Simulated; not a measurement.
# Sn2Si2O7, PBE: a self-consistent calculation at fixed positions

Program: an electronic-structure code (development build), plane waves with its own PAW datasets. The cell is disordered. It was generated, and needn't be a real material.

## Input

Lengths are in Å, energies in eV and positions fractional. Keys for the starting density, mixing and convergence are left out.

```yaml
crystal:
  lattice:
    - [5.31502, 0.176942, -0.082548]
    - [-0.130982, 5.399162, 0.032456]
    - [0.578837, 1.322331, 5.196397]
  atoms:
    - { symbol: Sn, position: [0.580593, 0.707576, 0.168449] }
    - { symbol: Sn, position: [0.140189, 0.425187, 0.552354] }
    - { symbol: Si, position: [0.985169, 0.937182, 0.349074] }
    - { symbol: Si, position: [0.430252, 0.977292, 0.552573] }
    - { symbol: O, position: [0.910462, 0.754884, 0.786308] }
    - { symbol: O, position: [0.685362, 0.32828, 0.519718] }
    - { symbol: O, position: [0.345597, 0.129373, 0.122356] }
    - { symbol: O, position: [0.123927, 0.00455, 0.897965] }
    - { symbol: O, position: [0.522168, 0.395583, 0.842945] }
    - { symbol: O, position: [0.697986, 0.223097, 0.151492] }
    - { symbol: O, position: [0.253339, 0.649621, 0.885363] }
kpoints:
  mp_grid: { grid: [4, 4, 4], shift: [0.0, 0.5, 0.0] }
magnetization:
  spin_polarized: false
scf:
  occupations: { method: fermi_dirac }
  lower_state_search: "off"
hamiltonian:
  pseudopotentials: { kind: paw }
  xc: pbe
basis:
  ecutwfc: 420
```

## Result

- Free energy: -17269.4054 eV per cell, -1569.9459 eV per atom (its zero depends on the PAW datasets)
- Energy extrapolated to zero smearing: -17269.3331 eV per cell
- Valence electrons: 78
- k-points at the start of the run: 32
- Spin: not polarised

Electrons near each atom are the smooth valence density's integral over a sphere (radii in Å: Sn 1.40, Si 1.40, O 0.95). The spheres may overlap, only waves up to 11 Å⁻¹ are summed, and the values aren't ionic charges.

| Atom | Electrons |
|---|---|
| Sn 1 | 11.97 |
| Sn 2 | 11.98 |
| Si 3 | 2.91 |
| Si 4 | 2.87 |
| O 5 | 5.36 |
| O 6 | 5.38 |
| O 7 | 5.36 |
| O 8 | 5.34 |
| O 9 | 5.26 |
| O 10 | 5.35 |
| O 11 | 5.36 |

Long-wave Fourier components of the smooth valence density, as its integral over the cell times exp(-iG·r), in electrons:

| h k l | d, Å | Re | Im |
|---|---|---|---|
| 1 0 0 | 5.291 | -6.37 | -3.90 |
| 0 1 0 | 5.231 | -8.07 | -0.64 |
| 0 0 1 | 5.197 | 5.37 | 1.71 |
| 0 1 1 | 4.253 | 8.91 | 2.71 |
| 1 0 1 | 3.911 | 0.03 | 12.4 |
| 1 -1 0 | 3.751 | 3.53 | -2.11 |
| 1 1 0 | 3.689 | 2.64 | 1.47 |
| 1 0 -1 | 3.533 | -17.7 | -12.7 |
| 1 1 1 | 3.434 | -3.52 | -0.78 |
| 0 1 -1 | 3.299 | 10.0 | 14.5 |
| 1 -1 -1 | 3.208 | 2.51 | -7.79 |
| 1 -1 1 | 2.899 | 12.7 | -6.12 |
| 1 1 -1 | 2.710 | 17.5 | -7.79 |
| 2 0 0 | 2.646 | -2.60 | -15.4 |

This state isn't known to be the ground state.
